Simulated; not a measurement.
# NiF, ωPBEh: a self-consistent calculation at fixed positions

Program: an electronic-structure code (development build), plane waves with its own PAW datasets. The cell is a known structure type with other elements put in, then strained and with its atoms displaced. It was generated, and needn't be a real material.

## Input

Lengths are in Å, energies in eV and positions fractional. Keys for the starting density, mixing and convergence are left out.

```yaml
crystal:
  lattice:
    - [0.017613, 2.281351, 2.266415]
    - [2.195651, 0.039986, 2.244042]
    - [2.210227, 2.273555, 0.02541]
  atoms:
    - { symbol: Ni, position: [0.986665, 0.990528, 0.989322] }
    - { symbol: F, position: [0.480817, 0.510086, 0.522004] }
kpoints:
  mp_grid: { grid: [4, 4, 4], shift: [0, 0, 0] }
magnetization:
  spin_polarized: false
scf:
  occupations: { method: gaussian, width: 0.0372 }
hamiltonian:
  pseudopotentials: { kind: paw }
  xc: wpbeh
basis:
  ecutwfc: 420
```

## Result

The hybrid ran on the mesh above. Its free energy and density were then corrected to a 7×7×7 mesh, by adding the change that a PBE run showed between the two meshes.

- Free energy: -6644.4960 eV per cell, -3322.2480 eV per atom (its zero depends on the PAW datasets)
- Valence electrons: 25
- k-points at the start of the run: 36
- Spin: not polarised

Electrons near each atom are the smooth valence density's integral over a sphere (radii in Å: Ni 1.38, F 0.96). The spheres may overlap, only waves up to 11 Å⁻¹ are summed, and the values aren't ionic charges.

| Atom | Electrons |
|---|---|
| Ni 1 | 17.33 |
| F 2 | 6.72 |

Long-wave Fourier components of the smooth valence density, as its integral over the cell times exp(-iG·r), in electrons:

| h k l | d, Å | Re | Im |
|---|---|---|---|
| 1 1 1 | 2.607 | 7.45 | 3.07 |
| 1 0 0 | 2.580 | 7.68 | 0.45 |
| 0 0 1 | 2.569 | 7.69 | 1.53 |
| 0 1 0 | 2.547 | 7.62 | 1.06 |
| 1 0 1 | 2.257 | 15.9 | 1.67 |
| 1 1 0 | 2.242 | 15.9 | 1.91 |
| 0 1 1 | 2.194 | 15.7 | 0.59 |
| 2 1 1 | 1.608 | 11.2 | 2.60 |
| 1 1 2 | 1.585 | 11.1 | 1.73 |
| 0 1 -1 | 1.574 | 11.2 | 0.15 |
| 1 2 1 | 1.569 | 11.0 | 1.86 |
| 1 0 -1 | 1.567 | 11.3 | 0.87 |
| 1 -1 0 | 1.562 | 11.2 | 0.72 |
| 2 1 2 | 1.370 | 4.33 | 2.69 |

A later search on this cell and these settings reached a state 109 meV per atom lower, so the state above isn't the ground state.
